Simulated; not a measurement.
# MgCl2O2H4, r2SCAN: a self-consistent calculation at fixed positions

Program: an electronic-structure code (development build), plane waves with its own PAW datasets. The cell matches entry 2102790 of the Crystallography Open Database, at 0.977 times its volume per atom.

## Input

Lengths are in Å, energies in eV and positions fractional. Keys for the starting density, mixing and convergence are left out.

```yaml
crystal:
  lattice:
    - [3.685535, 4.254002, 0.0]
    - [3.685535, -4.254002, 0.0]
    - [0.540473, 0.0, -3.582172]
  atoms:
    - { symbol: Mg, position: [0.0, 0.0, 0.0] }
    - { symbol: Cl, position: [0.23723, 0.23723, 0.4412] }
    - { symbol: Cl, position: [0.76277, 0.76277, 0.5588] }
    - { symbol: O, position: [0.2342, 0.7658, 0.0] }
    - { symbol: O, position: [0.7658, 0.2342, 0.0] }
    - { symbol: H, position: [0.40955, 0.80195, 0.977] }
    - { symbol: H, position: [0.19805, 0.59045, 0.023] }
    - { symbol: H, position: [0.59045, 0.19805, 0.023] }
    - { symbol: H, position: [0.80195, 0.40955, 0.977] }
kpoints:
  mp_grid: { grid: [3, 3, 5], shift: [0.0, 0.0, 0.5] }
magnetization:
  spin_polarized: false
scf:
  occupations: { method: cold, width: 0.0482 }
  lower_state_search: "off"
hamiltonian:
  pseudopotentials: { kind: paw }
  xc: r2scan
basis:
  ecutwfc: 500
```

## Result

- Free energy: -5301.9862 eV per cell, -589.1096 eV per atom (its zero depends on the PAW datasets)
- Energy extrapolated to zero smearing: -5301.9862 eV per cell
- Valence electrons: 40
- k-points at the start of the run: 16
- Spin: not polarised

Electrons near each atom are the smooth valence density's integral over a sphere (radii in Å: Mg 1.40, Cl 1.28, O 0.95, H 0.66). The spheres may overlap, only waves up to 11 Å⁻¹ are summed, and the values aren't ionic charges.

| Atom | Electrons |
|---|---|
| Mg 1 | 9.36 |
| Cl 2 | 6.29 |
| Cl 3 | 6.29 |
| O 4 | 6.05 |
| O 5 | 6.05 |
| H 6 | 1.02 |
| H 7 | 1.02 |
| H 8 | 1.02 |
| H 9 | 1.02 |

Long-wave Fourier components of the smooth valence density, as its integral over the cell times exp(-iG·r), in electrons:

| h k l | d, Å | Re | Im |
|---|---|---|---|
| 0 1 0 | 5.535 | 9.89 | 0.00 |
| 1 0 0 | 5.535 | 9.89 | 0.00 |
| 1 -1 0 | 4.254 | 5.70 | 0.00 |
| 1 1 0 | 3.644 | 9.58 | 0.00 |
| 0 0 1 | 3.582 | 11.3 | 0.00 |
| 0 1 1 | 3.176 | 4.21 | 0.00 |
| 1 0 1 | 3.176 | 4.21 | 0.00 |
| 0 1 -1 | 2.863 | 9.27 | 0.00 |
| 1 0 -1 | 2.863 | 9.27 | 0.00 |
| 1 1 1 | 2.770 | 21.6 | 0.00 |
| 0 2 0 | 2.768 | -8.26 | 0.00 |
| 2 0 0 | 2.768 | -8.26 | 0.00 |
| 1 -1 1 | 2.740 | -8.56 | 0.00 |
| 1 -1 -1 | 2.740 | -8.56 | 0.00 |

This state isn't known to be the ground state.
